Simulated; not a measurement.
# Yb4In2Ge4, r2SCAN: a self-consistent calculation at fixed positions

Program: an electronic-structure code (development build), plane waves with its own PAW datasets. The cell is disordered. It was generated, and needn't be a real material.

## Input

Lengths are in Å, energies in eV and positions fractional. Keys for the starting density, mixing and convergence are left out.

```yaml
crystal:
  lattice:
    - [5.986001, -1.360688, 0.475132]
    - [-0.591428, 5.802779, 0.165887]
    - [-0.688573, -0.117437, 6.553649]
  atoms:
    - { symbol: Yb, position: [0.985925, 0.964913, 0.828779] }
    - { symbol: Yb, position: [0.76239, 0.175834, 0.446253] }
    - { symbol: Yb, position: [0.163616, 0.54829, 0.183594] }
    - { symbol: Yb, position: [0.704666, 0.677011, 0.218579] }
    - { symbol: In, position: [0.820617, 0.39804, 0.851449] }
    - { symbol: In, position: [0.388629, 0.378313, 0.52827] }
    - { symbol: Ge, position: [0.314847, 0.784887, 0.648371] }
    - { symbol: Ge, position: [0.397922, 0.345405, 0.914567] }
    - { symbol: Ge, position: [0.127744, 0.975619, 0.384508] }
    - { symbol: Ge, position: [0.479827, 0.986464, 0.038051] }
kpoints:
  mp_grid: { grid: [3, 3, 3], shift: [0.5, 0.0, 0.0] }
magnetization:
  spin_polarized: false
scf:
  occupations: { method: fermi_dirac, width: 0.0466 }
  lower_state_search: standard
hamiltonian:
  pseudopotentials: { kind: paw }
  xc: r2scan
basis:
  ecutwfc: 500
```

## Result

- Free energy: -83659.1860 eV per cell, -8365.9186 eV per atom (its zero depends on the PAW datasets)
- Energy extrapolated to zero smearing: -83659.1542 eV per cell
- Valence electrons: 178
- k-points at the start of the run: 14
- Spin: not polarised

Electrons near each atom are the smooth valence density's integral over a sphere (radii in Å: Yb 1.40, In 1.40, Ge 1.40). The spheres may overlap, only waves up to 11 Å⁻¹ are summed, and the values aren't ionic charges.

| Atom | Electrons |
|---|---|
| Yb 1 | 22.12 |
| Yb 2 | 22.18 |
| Yb 3 | 22.21 |
| Yb 4 | 22.20 |
| In 5 | 11.70 |
| In 6 | 11.80 |
| Ge 7 | 12.90 |
| Ge 8 | 13.28 |
| Ge 9 | 13.13 |
| Ge 10 | 13.01 |

Long-wave Fourier components of the smooth valence density, as its integral over the cell times exp(-iG·r), in electrons:

| h k l | d, Å | Re | Im |
|---|---|---|---|
| 0 0 1 | 6.589 | 4.75 | -12.8 |
| 1 0 0 | 5.841 | 5.48 | -1.45 |
| 0 1 0 | 5.535 | 4.21 | 1.74 |
| 1 -1 0 | 4.856 | 3.30 | 0.35 |
| 1 0 -1 | 4.404 | -9.80 | -7.98 |
| 1 0 1 | 4.338 | 6.59 | -0.18 |
| 0 1 1 | 4.271 | 5.43 | 32.3 |
| 0 1 -1 | 4.207 | -26.6 | -7.98 |
| 1 -1 -1 | 3.958 | -3.30 | -12.3 |
| 1 -1 1 | 3.861 | 19.0 | 0.53 |
| 1 1 0 | 3.503 | 25.1 | 13.3 |
| 0 0 2 | 3.294 | -6.04 | 15.4 |
| 1 1 1 | 3.094 | -30.1 | 32.1 |
| 1 1 -1 | 3.092 | -32.9 | -26.2 |

This state isn't known to be the ground state.
